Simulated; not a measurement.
# Na2Al2H8, a composed functional: a self-consistent calculation at fixed positions

Program: an electronic-structure code (development build), plane waves with its own PAW datasets. The cell is strained, with displaced atoms. It was generated, and needn't be a real material.

## Input

Lengths are in Å, energies in eV and positions fractional. Keys for the starting density, mixing and convergence are left out.

```yaml
crystal:
  lattice:
    - [-0.001238, 4.827897, 0.001234]
    - [4.821917, -0.001238, -0.050718]
    - [2.465782, 2.411981, -5.295669]
  atoms:
    - { symbol: Na, position: [0.368322, 0.137591, 0.751953] }
    - { symbol: Na, position: [0.616026, 0.875227, 0.248677] }
    - { symbol: Al, position: [0.878914, 0.640175, 0.735294] }
    - { symbol: Al, position: [0.128667, 0.390545, 0.248652] }
    - { symbol: H, position: [0.631697, 0.302151, 0.922321] }
    - { symbol: H, position: [0.810512, 0.451734, 0.410918] }
    - { symbol: H, position: [0.941857, 0.79511, 0.922541] }
    - { symbol: H, position: [0.285884, 0.130655, 0.420407] }
    - { symbol: H, position: [0.368395, 0.697072, 0.082907] }
    - { symbol: H, position: [0.197037, 0.565217, 0.580524] }
    - { symbol: H, position: [0.053606, 0.222199, 0.083675] }
    - { symbol: H, position: [0.724806, 0.862376, 0.584485] }
kpoints:
  mp_grid: { grid: [4, 4, 4], shift: [0.0, 0.5, 0.5] }
magnetization:
  spin_polarized: false
scf:
  occupations: { method: fermi_dirac }
  lower_state_search: "off"
hamiltonian:
  pseudopotentials: { kind: paw }
  xc: { exchange: r2scan, correlation: pbesol }
basis:
  ecutwfc: 500
```

## Result

- Free energy: -4198.0962 eV per cell, -349.8413 eV per atom (its zero depends on the PAW datasets)
- Energy extrapolated to zero smearing: -4198.0962 eV per cell
- Valence electrons: 32
- k-points at the start of the run: 32
- Spin: not polarised

Electrons near each atom are the smooth valence density's integral over a sphere (radii in Å: Na 1.40, Al 1.40, H 0.66). The spheres may overlap, only waves up to 11 Å⁻¹ are summed, and the values aren't ionic charges.

| Atom | Electrons |
|---|---|
| Na 1 | 8.29 |
| Na 2 | 8.31 |
| Al 3 | 2.46 |
| Al 4 | 2.47 |
| H 5 | 0.71 |
| H 6 | 0.74 |
| H 7 | 0.69 |
| H 8 | 0.71 |
| H 9 | 0.74 |
| H 10 | 0.73 |
| H 11 | 0.71 |
| H 12 | 0.75 |

Long-wave Fourier components of the smooth valence density, as the integral over the cell of the density times exp(-iG·r), in electrons:

| h k l | d, Å | Re | Im |
|---|---|---|---|
| 0 0 1 | 5.270 | 0.09 | -0.09 |
| 0 1 1 | 4.420 | 8.61 | -0.41 |
| 1 0 0 | 4.390 | -8.09 | -0.54 |
| 1 0 1 | 4.388 | 7.73 | 0.50 |
| 0 1 0 | 4.350 | 7.72 | -0.16 |
| 1 -1 0 | 3.412 | 0.48 | 0.02 |
| 1 1 1 | 3.411 | -0.70 | 0.05 |
| 1 -1 -1 | 2.884 | -13.7 | -1.22 |
| 1 1 2 | 2.882 | 14.0 | 0.14 |
| 0 1 2 | 2.868 | -6.91 | 0.45 |
| 1 -1 1 | 2.845 | 13.9 | 1.42 |
| 1 1 0 | 2.845 | -13.8 | -0.01 |
| 1 0 -1 | 2.841 | -7.78 | -0.44 |
| 1 0 2 | 2.840 | 7.93 | 0.33 |

This state isn't known to be the ground state.
